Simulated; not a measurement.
# BiAsO4, r2SCAN with spin-orbit coupling: a self-consistent calculation at fixed positions

Program: an electronic-structure code (development build), plane waves with its own PAW datasets. The cell is a known structure type with other elements put in, at an estimated volume. It was generated, and needn't be a real material.

## Input

Lengths are in Å, energies in eV and positions fractional. Keys for the starting density, mixing and convergence are left out.

```yaml
crystal:
  lattice:
    - [-2.614427, 2.614427, 3.542816]
    - [2.614427, -2.614427, 3.542816]
    - [2.614427, 2.614427, -3.542816]
  atoms:
    - { symbol: Bi, position: [0.0, 0.0, 0.0] }
    - { symbol: As, position: [0.25, 0.75, 0.5] }
    - { symbol: O, position: [0.389, 0.35, 0.503] }
    - { symbol: O, position: [0.65, 0.153, 0.039] }
    - { symbol: O, position: [0.847, 0.886, 0.497] }
    - { symbol: O, position: [0.114, 0.611, 0.961] }
kpoints:
  mp_grid: { grid: [4, 4, 5], shift: [0.0, 0.0, 0.0] }
magnetization:
  noncollinear: true
  spin_orbit: true
scf:
  occupations: { method: methfessel_paxton, width: 0.02 }
hamiltonian:
  pseudopotentials: { kind: paw_fr }
  xc: r2scan
basis:
  ecutwfc: 500
```

## Result

- Free energy: -19503.4423 eV per cell, -3250.5737 eV per atom (its zero depends on the PAW datasets)
- Energy extrapolated to zero smearing: -19503.4423 eV per cell
- Valence electrons: 54
- k-points at the start of the run: 42
- Spin: spinor wavefunctions, with every site's spin moment under 0.01 μB

Electrons near each atom are the smooth valence density's integral over a sphere (radii in Å: Bi 1.40, As 1.40, O 0.95). The spheres may overlap, only waves up to 11 Å⁻¹ are summed, and the values aren't ionic charges.

| Atom | Electrons |
|---|---|
| Bi 1 | 13.12 |
| As 2 | 13.60 |
| O 3 | 5.53 |
| O 4 | 5.53 |
| O 5 | 5.53 |
| O 6 | 5.53 |

Long-wave Fourier components of the smooth valence density, as its integral over the cell times exp(-iG·r), in electrons:

| h k l | d, Å | Re | Im |
|---|---|---|---|
| 0 1 0 | 4.207 | 9.99 | 9.85 |
| 0 1 -1 | 4.207 | 9.99 | -9.85 |
| 1 0 0 | 4.207 | 9.99 | -9.85 |
| 1 0 -1 | 4.207 | 9.99 | 9.85 |
| 0 0 1 | 3.697 | -2.06 | 0.00 |
| 1 -1 0 | 3.697 | -2.06 | 0.00 |
| 1 1 -1 | 3.543 | 0.04 | 0.00 |
| 1 -1 1 | 2.614 | 0.07 | 0.00 |
| 1 -1 -1 | 2.614 | 0.07 | 0.00 |
| 0 2 -1 | 2.558 | 15.5 | -15.5 |
| 1 1 0 | 2.558 | 15.5 | 15.5 |
| 1 1 -2 | 2.558 | 15.5 | 15.5 |
| 2 0 -1 | 2.558 | 15.5 | -15.5 |
| 0 1 1 | 2.221 | 3.15 | -8.97 |

This state isn't known to be the ground state.
